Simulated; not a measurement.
# CuO2Ca2Br2, r2SCAN: a self-consistent calculation at fixed positions

Program: an electronic-structure code (development build), plane waves with its own PAW datasets. The cell is strained, with displaced atoms. It was generated, and needn't be a real material.

## Input

Lengths are in Å, energies in eV and positions fractional. Keys for the starting density, mixing and convergence are left out.

```yaml
crystal:
  lattice:
    - [0.01415, 3.777975, 0.035988]
    - [3.962666, 0.01415, -0.028334]
    - [2.051526, 1.815896, -8.55106]
  atoms:
    - { symbol: Cu, position: [0.922853, 0.061372, 0.997206] }
    - { symbol: O, position: [0.500037, 0.982964, 0.00062] }
    - { symbol: O, position: [0.015762, 0.466874, 0.006973] }
    - { symbol: Ca, position: [0.367102, 0.438846, 0.158568] }
    - { symbol: Ca, position: [0.566309, 0.578341, 0.819205] }
    - { symbol: Br, position: [0.190777, 0.167337, 0.672141] }
    - { symbol: Br, position: [0.826773, 0.840428, 0.332959] }
kpoints:
  mp_grid: { grid: [5, 5, 2], shift: [0.0, 0.5, 0.5] }
magnetization:
  spin_polarized: false
scf:
  occupations: { method: fermi_dirac }
  lower_state_search: "off"
hamiltonian:
  pseudopotentials: { kind: paw }
  xc: r2scan
basis:
  ecutwfc: 500
```

## Result

- Free energy: -17005.0007 eV per cell, -2429.2858 eV per atom (its zero depends on the PAW datasets)
- Energy extrapolated to zero smearing: -17004.9745 eV per cell
- Valence electrons: 65
- k-points at the start of the run: 25
- Spin: not polarised

Electrons near each atom are the smooth valence density's integral over a sphere (radii in Å: Cu 1.40, O 0.95, Ca 1.40, Br 1.40). The spheres may overlap, only waves up to 11 Å⁻¹ are summed, and the values aren't ionic charges.

| Atom | Electrons |
|---|---|
| Cu 1 | 20.33 |
| O 2 | 5.88 |
| O 3 | 5.86 |
| Ca 4 | 8.70 |
| Ca 5 | 8.49 |
| Br 6 | 6.16 |
| Br 7 | 6.14 |

Long-wave Fourier components of the smooth valence density, as its integral over the cell times exp(-iG·r), in electrons:

| h k l | d, Å | Re | Im |
|---|---|---|---|
| 0 0 1 | 8.553 | 32.5 | 0.68 |
| 0 0 2 | 4.277 | 14.6 | -0.78 |
| 0 1 1 | 3.873 | 8.20 | -6.36 |
| 0 1 0 | 3.848 | 7.00 | -5.94 |
| 1 0 0 | 3.703 | 6.79 | 4.39 |
| 1 0 1 | 3.674 | 7.06 | 3.23 |
| 0 1 2 | 3.276 | 8.72 | -4.69 |
| 0 1 -1 | 3.232 | 6.33 | -6.40 |
| 1 0 -1 | 3.177 | 8.15 | 6.82 |
| 1 0 2 | 3.122 | 5.77 | 6.80 |
| 0 0 3 | 2.851 | 17.4 | -2.39 |
| 1 1 1 | 2.744 | 20.1 | 2.76 |
| 1 -1 0 | 2.724 | 15.0 | 14.9 |
| 1 1 0 | 2.616 | 7.73 | 1.40 |

This state isn't known to be the ground state.
